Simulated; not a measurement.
# RhLiO2, a composed functional: a self-consistent calculation at fixed positions

Program: an electronic-structure code (development build), plane waves with its own PAW datasets. The cell is strained, with displaced atoms. It was generated, and needn't be a real material.

## Input

Lengths are in Å, energies in eV and positions fractional. Keys for the starting density, mixing and convergence are left out.

```yaml
crystal:
  lattice:
    - [3.042992, -0.004373, -0.01173]
    - [-1.525283, 2.656121, 0.022985]
    - [-1.541272, 0.918033, 4.774557]
  atoms:
    - { symbol: Rh, position: [0.944799, 0.938632, 0.994115] }
    - { symbol: Li, position: [0.449551, 0.473203, 0.50999] }
    - { symbol: O, position: [0.257434, 0.729686, 0.746512] }
    - { symbol: O, position: [0.791445, 0.23986, 0.247229] }
kpoints:
  mp_grid: { grid: [7, 7, 4], shift: [0.0, 0.0, 0.0] }
magnetization:
  spin_polarized: false
scf:
  occupations: { method: fermi_dirac }
  lower_state_search: "off"
hamiltonian:
  pseudopotentials: { kind: paw }
  xc: { exchange: r2scan, correlation: pbe }
basis:
  ecutwfc: 500
```

## Result

- Free energy: -7757.3398 eV per cell, -1939.3350 eV per atom (its zero depends on the PAW datasets)
- Energy extrapolated to zero smearing: -7757.3398 eV per cell
- Valence electrons: 32
- k-points at the start of the run: 99
- Spin: not polarised

Electrons near each atom are the smooth valence density's integral over a sphere (radii in Å: Rh 1.40, Li 1.40, O 0.95). The spheres may overlap, only waves up to 11 Å⁻¹ are summed, and the values aren't ionic charges.

| Atom | Electrons |
|---|---|
| Rh 1 | 16.42 |
| Li 2 | 3.41 |
| O 3 | 5.71 |
| O 4 | 5.69 |

Long-wave Fourier components of the smooth valence density, as the integral over the cell of the density times exp(-iG·r), in electrons:

| h k l | d, Å | Re | Im |
|---|---|---|---|
| 0 0 1 | 4.763 | 11.4 | 0.65 |
| 1 -1 -1 | 2.605 | 7.07 | -0.94 |
| 0 1 0 | 2.603 | 6.71 | 3.17 |
| 1 0 0 | 2.593 | 7.95 | 2.43 |
| 0 1 1 | 2.498 | 2.11 | 2.98 |
| 1 0 -1 | 2.474 | 2.41 | 4.69 |
| 1 -1 0 | 2.468 | 3.07 | 1.84 |
| 0 0 2 | 2.381 | 2.73 | 0.14 |
| 1 -1 -2 | 2.138 | 15.1 | -2.27 |
| 1 0 1 | 2.121 | 14.7 | 2.29 |
| 0 1 -1 | 2.117 | 14.8 | 3.33 |
| 0 1 2 | 1.957 | 4.65 | 2.88 |
| 1 0 -2 | 1.938 | 4.29 | 1.20 |
| 1 -1 1 | 1.928 | 5.41 | -0.25 |

This state isn't known to be the ground state.
